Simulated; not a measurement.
# Ba2CaOsO6, PBE: a self-consistent calculation at fixed positions

Program: an electronic-structure code (development build), plane waves with its own PAW datasets. The cell is strained, with displaced atoms. It was generated, and needn't be a real material.

## Input

Lengths are in Å, energies in eV and positions fractional. Keys for the starting density, mixing and convergence are left out.

```yaml
crystal:
  lattice:
    - [0.102998, 4.429803, 4.332904]
    - [4.490507, -0.017342, 4.453244]
    - [4.220119, 4.279755, 0.253047]
  atoms:
    - { symbol: Ba, position: [0.314109, 0.253257, 0.208678] }
    - { symbol: Ba, position: [0.77067, 0.746331, 0.743906] }
    - { symbol: Ca, position: [0.508861, 0.486103, 0.526563] }
    - { symbol: Os, position: [0.001236, 0.002285, 0.978312] }
    - { symbol: O, position: [0.760124, 0.24511, 0.202026] }
    - { symbol: O, position: [0.233931, 0.773474, 0.225772] }
    - { symbol: O, position: [0.271854, 0.79085, 0.728062] }
    - { symbol: O, position: [0.767528, 0.212557, 0.802112] }
    - { symbol: O, position: [0.202038, 0.2296, 0.783899] }
    - { symbol: O, position: [0.73975, 0.771408, 0.210921] }
kpoints:
  mp_grid: { grid: [4, 4, 4], shift: [0.0, 0.0, 0.5] }
magnetization:
  spin_polarized: false
scf:
  occupations: { method: gaussian, width: 0.011 }
  lower_state_search: "off"
hamiltonian:
  pseudopotentials: { kind: paw }
  xc: pbe
basis:
  ecutwfc: 420
```

## Result

- Free energy: -28511.1564 eV per cell, -2851.1156 eV per atom (its zero depends on the PAW datasets)
- Energy extrapolated to zero smearing: -28511.1561 eV per cell
- Valence electrons: 82
- k-points at the start of the run: 32
- Spin: not polarised

Electrons near each atom are the smooth valence density's integral over a sphere (radii in Å: Ba 1.40, Ca 1.40, Os 1.40, O 0.95). The spheres may overlap, only waves up to 11 Å⁻¹ are summed, and the values aren't ionic charges.

| Atom | Electrons |
|---|---|
| Ba 1 | 7.38 |
| Ba 2 | 7.33 |
| Ca 3 | 8.67 |
| Os 4 | 15.57 |
| O 5 | 5.63 |
| O 6 | 5.57 |
| O 7 | 5.64 |
| O 8 | 5.79 |
| O 9 | 5.70 |
| O 10 | 5.61 |

Long-wave Fourier components of the smooth valence density, as its integral over the cell times exp(-iG·r), in electrons:

| h k l | d, Å | Re | Im |
|---|---|---|---|
| 0 1 0 | 5.132 | 9.71 | -0.82 |
| 1 1 1 | 5.106 | 10.2 | 2.34 |
| 1 0 0 | 4.939 | 5.06 | 1.06 |
| 0 0 1 | 4.716 | 11.8 | 2.89 |
| 1 0 1 | 4.359 | 18.3 | 5.54 |
| 0 1 1 | 4.289 | 18.4 | -2.27 |
| 1 1 0 | 4.253 | 18.7 | -0.77 |
| 1 2 1 | 3.162 | 14.2 | -1.12 |
| 1 -1 0 | 3.121 | 13.0 | -0.70 |
| 2 1 1 | 3.096 | 12.8 | -6.57 |
| 1 1 2 | 2.997 | 12.8 | 1.82 |
| 0 1 -1 | 2.995 | 12.7 | -4.73 |
| 1 0 -1 | 2.895 | 11.7 | -0.97 |
| 0 2 1 | 2.675 | 0.75 | 0.76 |

This state isn't known to be the ground state.
